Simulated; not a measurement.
# Y4Rh3O8, a composed functional: a self-consistent calculation at fixed positions

Program: an electronic-structure code (development build), plane waves with its own PAW datasets. The cell is a slab in vacuum. It was generated, and needn't be a real material.

## Input

Lengths are in Å, energies in eV and positions fractional. Keys for the starting density, mixing and convergence are left out.

```yaml
crystal:
  lattice:
    - [13.147792, 0.0, 0.0]
    - [0.629819, 3.804411, 0.0]
    - [0.0, 0.0, 11.578011]
  atoms:
    - { symbol: "Y", position: [0.163322, 0.48072, 0.220598] }
    - { symbol: "Y", position: [0.900794, 0.60323, 0.275226] }
    - { symbol: "Y", position: [0.420377, 0.347244, 0.166834] }
    - { symbol: "Y", position: [0.650067, 0.68733, 0.325482] }
    - { symbol: Rh, position: [0.016399, 0.967597, 0.047566] }
    - { symbol: Rh, position: [0.766159, 0.076194, 0.106306] }
    - { symbol: Rh, position: [0.247508, 0.916255, 0.031617] }
    - { symbol: O, position: [0.996631, 0.551506, 0.052909] }
    - { symbol: O, position: [0.035006, 0.060235, 0.231975] }
    - { symbol: O, position: [0.763055, 0.620362, 0.089623] }
    - { symbol: O, position: [0.808898, 0.162224, 0.298309] }
    - { symbol: O, position: [0.254796, 0.387694, 0.012467] }
    - { symbol: O, position: [0.275419, 0.8747, 0.187657] }
    - { symbol: O, position: [0.526857, 0.771248, 0.145357] }
    - { symbol: O, position: [0.554805, 0.25695, 0.331294] }
kpoints:
  mp_grid: { grid: [2, 5, 1], shift: [0.5, 0.0, 0.0] }
magnetization:
  spin_polarized: false
scf:
  occupations: { method: methfessel_paxton, width: 0.0128 }
  lower_state_search: "off"
hamiltonian:
  pseudopotentials: { kind: paw }
  xc: { exchange: r2scan, correlation: pbe }
basis:
  ecutwfc: 500
```

## Result

- Free energy: -39230.2129 eV per cell, -2615.3475 eV per atom (its zero depends on the PAW datasets)
- Energy extrapolated to zero smearing: -39230.2127 eV per cell
- Valence electrons: 143
- k-points at the start of the run: 5
- Spin: not polarised

Electrons near each atom are the smooth valence density's integral over a sphere (radii in Å: Y 1.40, Rh 1.40, O 0.95). The spheres may overlap, only waves up to 11 Å⁻¹ are summed, and the values aren't ionic charges.

| Atom | Electrons |
|---|---|
| Y 1 | 8.70 |
| Y 2 | 8.72 |
| Y 3 | 8.62 |
| Y 4 | 8.67 |
| Rh 5 | 16.75 |
| Rh 6 | 16.46 |
| Rh 7 | 16.82 |
| O 8 | 5.81 |
| O 9 | 5.60 |
| O 10 | 5.69 |
| O 11 | 5.64 |
| O 12 | 5.71 |
| O 13 | 5.76 |
| O 14 | 5.57 |
| O 15 | 5.63 |

Long-wave Fourier components of the smooth valence density, as its integral over the cell times exp(-iG·r), in electrons:

| h k l | d, Å | Re | Im |
|---|---|---|---|
| 1 0 0 | 12.971 | 18.7 | 0.34 |
| 0 0 1 | 11.578 | 64.0 | -88.8 |
| 1 0 1 | 8.638 | 29.7 | -23.5 |
| 1 0 -1 | 8.638 | 8.78 | -12.6 |
| 2 0 0 | 6.486 | -14.3 | -1.87 |
| 0 0 2 | 5.789 | -2.14 | -41.6 |
| 2 0 1 | 5.658 | -14.7 | 8.90 |
| 2 0 -1 | 5.658 | -13.0 | 0.31 |
| 1 0 2 | 5.286 | 1.93 | -23.9 |
| 1 0 -2 | 5.286 | 19.7 | -5.51 |
| 3 0 0 | 4.324 | 3.55 | 4.90 |
| 2 0 2 | 4.319 | -0.95 | 8.18 |
| 2 0 -2 | 4.319 | -16.9 | -8.87 |
| 3 0 1 | 4.051 | 8.09 | 2.10 |

This state isn't known to be the ground state.
